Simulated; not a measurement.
# Pt6V2, PBEsol: a self-consistent calculation at fixed positions

Program: an electronic-structure code (development build), plane waves with its own PAW datasets. The cell is a crystal's, with a point defect. It was generated, and needn't be a real material.

## Input

Lengths are in Å, energies in eV and positions fractional. Keys for the starting density, mixing and convergence are left out.

```yaml
crystal:
  lattice:
    - [3.943655, 0.032788, -3.927488]
    - [0.018006, 3.922039, -0.014783]
    - [3.961513, 0.003223, 3.945346]
  atoms:
    - { symbol: Pt, position: [0.004463, 0.996304, 0.001398] }
    - { symbol: V, position: [0.50052, 0.980473, 0.496618], spin: 2, spin_axis: [1.0, 0.0, 0.0] }
    - { symbol: Pt, position: [0.252705, 0.496723, 0.744616] }
    - { symbol: Pt, position: [0.7474, 0.494417, 0.246527] }
    - { symbol: V, position: [0.991774, 0.994014, 0.490391], spin: 2, spin_axis: [-0.5, 0.86602, 0.0] }
    - { symbol: Pt, position: [0.500288, 0.997817, 0.004927] }
    - { symbol: Pt, position: [0.252769, 0.48873, 0.247915] }
    - { symbol: Pt, position: [0.751572, 0.499791, 0.75944] }
kpoints:
  mp_grid: { grid: [3, 5, 3], shift: [0.5, 0.0, 0.0] }
magnetization:
  noncollinear: true
  spin_orbit: false
scf:
  occupations: { method: gaussian, width: 0.0555 }
hamiltonian:
  pseudopotentials: { kind: paw }
  xc: pbesol
basis:
  ecutwfc: 420
```

## Result

- Free energy: -80076.2493 eV per cell, -10009.5312 eV per atom (its zero depends on the PAW datasets)
- Energy extrapolated to zero smearing: -80076.2399 eV per cell
- Valence electrons: 134
- k-points at the start of the run: 23
- Spin: spinor wavefunctions
- Total spin moment of the cell: about (0.0, 0.0, 0.0) μB

Electrons near each atom are the smooth valence density's integral over a sphere (radii in Å: Pt 1.40, V 1.40). The spheres may overlap, only waves up to 11 Å⁻¹ are summed, and the values aren't ionic charges. The spin moments are the program's own, under a smooth weight round each atom that overlaps its neighbours', so an atom can show some of a neighbour's spin and they needn't add up to the total.

| Atom | Electrons | Spin moment (x, y, z), μB |
|---|---|---|
| Pt 1 | 17.10 | 0.00, 0.00, 0.00 |
| V 2 | 12.14 | 0.40, -0.22, 0.00 |
| Pt 3 | 17.05 | 0.00, 0.00, 0.00 |
| Pt 4 | 17.10 | 0.00, 0.00, 0.00 |
| V 5 | 12.12 | -0.40, 0.21, 0.00 |
| Pt 6 | 17.11 | 0.00, 0.00, 0.00 |
| Pt 7 | 17.09 | 0.00, 0.00, 0.00 |
| Pt 8 | 17.06 | 0.01, 0.00, 0.00 |

Long-wave Fourier components of the smooth valence density, as its integral over the cell times exp(-iG·r), in electrons:

| h k l | d, Å | Re | Im |
|---|---|---|---|
| 0 0 1 | 5.591 | 9.30 | -1.56 |
| 1 0 0 | 5.565 | -0.65 | 0.21 |
| 1 0 1 | 3.952 | 0.08 | 0.72 |
| 1 0 -1 | 3.936 | 0.00 | 0.20 |
| 0 1 0 | 3.922 | -6.92 | 0.37 |
| 1 1 0 | 3.224 | -0.14 | -0.45 |
| 0 1 1 | 3.212 | 4.15 | -2.18 |
| 0 1 -1 | 3.209 | 5.98 | 0.21 |
| 1 -1 0 | 3.188 | 1.15 | 0.76 |
| 1 1 1 | 2.797 | 0.00 | -1.15 |
| 0 0 2 | 2.796 | -4.44 | 0.30 |
| 1 1 -1 | 2.789 | -0.01 | -0.78 |
| 2 0 0 | 2.783 | -4.51 | 0.72 |
| 1 -1 1 | 2.771 | -0.08 | -2.99 |

This state isn't known to be the ground state.
